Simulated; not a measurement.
# PbCsBr3, r2SCAN: a self-consistent calculation at fixed positions

Program: an electronic-structure code (development build), plane waves with its own PAW datasets. The cell is disordered. It was generated, and needn't be a real material.

## Input

Lengths are in Å, energies in eV and positions fractional. Keys for the starting density, mixing and convergence are left out.

```yaml
crystal:
  lattice:
    - [5.87972, -1.196127, -0.188242]
    - [1.003539, 5.971325, 0.811407]
    - [0.246231, -0.249132, 5.334561]
  atoms:
    - { symbol: Pb, position: [0.597791, 0.484581, 0.866038] }
    - { symbol: Cs, position: [0.006543, 0.999033, 0.875943] }
    - { symbol: Br, position: [0.445253, 0.796922, 0.31773] }
    - { symbol: Br, position: [0.910384, 0.417066, 0.331925] }
    - { symbol: Br, position: [0.384622, 0.29135, 0.374891] }
kpoints:
  mp_grid: { grid: [3, 3, 4], shift: [0.5, 0.0, 0.0] }
magnetization:
  spin_polarized: false
scf:
  occupations: { method: fermi_dirac, width: 0.1214 }
  lower_state_search: "off"
hamiltonian:
  pseudopotentials: { kind: paw }
  xc: r2scan
basis:
  ecutwfc: 500
```

## Result

- Free energy: -25989.1861 eV per cell, -5197.8372 eV per atom (its zero depends on the PAW datasets)
- Energy extrapolated to zero smearing: -25989.1311 eV per cell
- Valence electrons: 44
- k-points at the start of the run: 19
- Spin: not polarised

Electrons near each atom are the smooth valence density's integral over a sphere (radii in Å: Pb 1.40, Cs 1.40, Br 1.40). The spheres may overlap, only waves up to 11 Å⁻¹ are summed, and the values aren't ionic charges.

| Atom | Electrons |
|---|---|
| Pb 1 | 11.74 |
| Cs 2 | 6.67 |
| Br 3 | 6.03 |
| Br 4 | 6.07 |
| Br 5 | 6.07 |

Long-wave Fourier components of the smooth valence density, as its integral over the cell times exp(-iG·r), in electrons:

| h k l | d, Å | Re | Im |
|---|---|---|---|
| 0 1 0 | 6.077 | -9.70 | -3.97 |
| 1 0 0 | 5.997 | -7.71 | 3.69 |
| 0 0 1 | 5.320 | 2.74 | -1.28 |
| 1 -1 0 | 4.357 | 8.93 | -5.74 |
| 0 1 1 | 4.207 | -1.11 | 1.17 |
| 1 1 0 | 4.185 | 9.33 | -9.49 |
| 1 0 1 | 4.034 | -4.85 | 5.33 |
| 1 0 -1 | 3.928 | 5.47 | 4.61 |
| 0 1 -1 | 3.826 | -0.56 | 2.57 |
| 1 -1 -1 | 3.455 | 2.17 | -14.0 |
| 1 1 1 | 3.433 | 8.86 | 8.45 |
| 1 -1 1 | 3.293 | 12.2 | 6.57 |
| 1 1 -1 | 3.162 | 8.83 | -11.6 |
| 0 2 0 | 3.038 | 6.91 | 7.10 |

This state isn't known to be the ground state.
